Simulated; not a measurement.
# Mn2S4Cs4, PBE: a self-consistent calculation at fixed positions

Program: an electronic-structure code (development build), plane waves with its own PAW datasets. The cell is strained, with displaced atoms. It was generated, and needn't be a real material.

## Input

Lengths are in Å, energies in eV and positions fractional. Keys for the starting density, mixing and convergence are left out.

```yaml
crystal:
  lattice:
    - [-0.040614, -0.049955, 6.457207]
    - [7.559452, 0.046496, -0.048055]
    - [3.842249, 7.009024, -3.306297]
  atoms:
    - { symbol: Mn, position: [0.277774, 0.946842, 0.053779] }
    - { symbol: Mn, position: [0.716753, 0.023049, 0.993384] }
    - { symbol: S, position: [0.967579, 0.259705, 0.827061] }
    - { symbol: S, position: [0.125418, 0.760926, 0.225248] }
    - { symbol: S, position: [0.62087, 0.083694, 0.191603] }
    - { symbol: S, position: [0.449617, 0.958918, 0.786484] }
    - { symbol: Cs, position: [0.181238, 0.130845, 0.353484] }
    - { symbol: Cs, position: [0.869117, 0.803025, 0.707963] }
    - { symbol: Cs, position: [0.323442, 0.516336, 0.66396] }
    - { symbol: Cs, position: [0.667454, 0.482144, 0.289064] }
kpoints:
  mp_grid: { grid: [3, 3, 3], shift: [0.5, 0.0, 0.0] }
magnetization:
  spin_polarized: false
scf:
  occupations: { method: fermi_dirac }
  lower_state_search: "off"
hamiltonian:
  pseudopotentials: { kind: paw }
  xc: pbe
basis:
  ecutwfc: 420
```

## Result

- Free energy: -34093.2067 eV per cell, -3409.3207 eV per atom (its zero depends on the PAW datasets)
- Energy extrapolated to zero smearing: -34092.9453 eV per cell
- Valence electrons: 90
- k-points at the start of the run: 14
- Spin: not polarised

Electrons near each atom are the smooth valence density's integral over a sphere (radii in Å: Mn 1.40, S 1.32, Cs 1.40). The spheres may overlap, only waves up to 11 Å⁻¹ are summed, and the values aren't ionic charges.

| Atom | Electrons |
|---|---|
| Mn 1 | 14.41 |
| Mn 2 | 14.42 |
| S 3 | 5.18 |
| S 4 | 5.43 |
| S 5 | 5.31 |
| S 6 | 5.34 |
| Cs 7 | 6.72 |
| Cs 8 | 6.69 |
| Cs 9 | 6.71 |
| Cs 10 | 6.69 |

Long-wave Fourier components of the smooth valence density, as its integral over the cell times exp(-iG·r), in electrons:

| h k l | d, Å | Re | Im |
|---|---|---|---|
| 0 0 1 | 6.960 | 21.9 | -3.87 |
| 0 1 1 | 6.676 | 26.3 | -3.33 |
| 0 1 0 | 6.609 | 29.5 | 2.57 |
| 1 0 -1 | 5.891 | -1.63 | 2.37 |
| 1 0 0 | 5.823 | -4.04 | -2.05 |
| 1 -1 -1 | 4.940 | -1.06 | -0.20 |
| 1 1 0 | 4.879 | 1.74 | 0.40 |
| 1 -1 -2 | 4.066 | -2.18 | 1.39 |
| 1 1 -1 | 4.002 | 7.62 | 7.13 |
| 1 -1 0 | 3.991 | -9.13 | -0.92 |
| 1 1 1 | 3.988 | -7.04 | -5.80 |
| 0 1 2 | 3.976 | 29.9 | -5.00 |
| 0 1 -1 | 3.933 | 27.2 | 4.86 |
| 1 0 -2 | 3.796 | 3.54 | -4.05 |

This state isn't known to be the ground state.
